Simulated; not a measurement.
# Sr4Pd4Al2, a composed functional: a self-consistent calculation at fixed positions

Program: an electronic-structure code (development build), plane waves with its own PAW datasets. The cell matches entry 1561386 of the Crystallography Open Database, at 0.981 times its volume per atom.

## Input

Lengths are in Å, energies in eV and positions fractional. Keys for the starting density, mixing and convergence are left out.

```yaml
crystal:
  lattice:
    - [0.0, 7.74174442, 3.00266844]
    - [5.17419636, 0.0, 3.00266844]
    - [5.17419636, 7.74174442, 0.0]
  atoms:
    - { symbol: Sr, position: [0.4051, 0.6416, 0.69362] }
    - { symbol: Sr, position: [0.6416, 0.4051, 0.25968] }
    - { symbol: Sr, position: [0.99032, 0.55638, 0.6084] }
    - { symbol: Sr, position: [0.55638, 0.99032, 0.8449] }
    - { symbol: Pd, position: [0.991, 0.069, 0.25358] }
    - { symbol: Pd, position: [0.069, 0.991, 0.68642] }
    - { symbol: Pd, position: [0.56358, 0.99642, 0.181] }
    - { symbol: Pd, position: [0.99642, 0.56358, 0.259] }
    - { symbol: Al, position: [0.0, 0.0, 0.0] }
    - { symbol: Al, position: [0.25, 0.25, 0.25] }
kpoints:
  mp_grid: { grid: [4, 4, 4], shift: [0.0, 0.0, 0.0] }
magnetization:
  spin_polarized: false
scf:
  occupations: { method: fermi_dirac }
  lower_state_search: "off"
hamiltonian:
  pseudopotentials: { kind: paw }
  xc: { exchange: { slater: 0.5, pbe: 0.5 }, correlation: pbe }
basis:
  ecutwfc: 420
```

## Result

- Free energy: -42466.1331 eV per cell, -4246.6133 eV per atom (its zero depends on the PAW datasets)
- Energy extrapolated to zero smearing: -42466.0483 eV per cell
- Valence electrons: 118
- k-points at the start of the run: 18
- Spin: not polarised

Electrons near each atom are the smooth valence density's integral over a sphere (radii in Å: Sr 1.40, Pd 1.40, Al 1.40). The spheres may overlap, only waves up to 11 Å⁻¹ are summed, and the values aren't ionic charges.

| Atom | Electrons |
|---|---|
| Sr 1 | 8.07 |
| Sr 2 | 8.07 |
| Sr 3 | 8.07 |
| Sr 4 | 8.07 |
| Pd 5 | 17.30 |
| Pd 6 | 17.30 |
| Pd 7 | 17.30 |
| Pd 8 | 17.30 |
| Al 9 | 2.20 |
| Al 10 | 2.20 |

Long-wave Fourier components of the smooth valence density, as its integral over the cell times exp(-iG·r), in electrons:

| h k l | d, Å | Re | Im |
|---|---|---|---|
| 0 0 1 | 4.924 | -3.49 | -22.0 |
| 0 1 0 | 4.924 | 22.0 | 3.49 |
| 1 0 0 | 4.924 | 22.0 | 3.49 |
| 1 1 1 | 4.924 | -3.49 | 22.0 |
| 1 1 2 | 4.302 | -8.95 | 0.00 |
| 1 -1 0 | 4.302 | -8.95 | 0.00 |
| 2 0 2 | 3.871 | -44.9 | 0.00 |
| 2 1 2 | 3.661 | -20.1 | 7.24 |
| 1 0 2 | 3.661 | -20.1 | -7.24 |
| 1 -1 1 | 3.661 | -7.24 | 20.1 |
| 2 0 1 | 3.661 | -7.24 | -20.1 |
| 2 1 3 | 3.099 | -18.5 | 0.00 |
| 2 -1 1 | 3.099 | 18.5 | 0.00 |
| 1 2 2 | 2.937 | -7.26 | 7.60 |

This state isn't known to be the ground state.
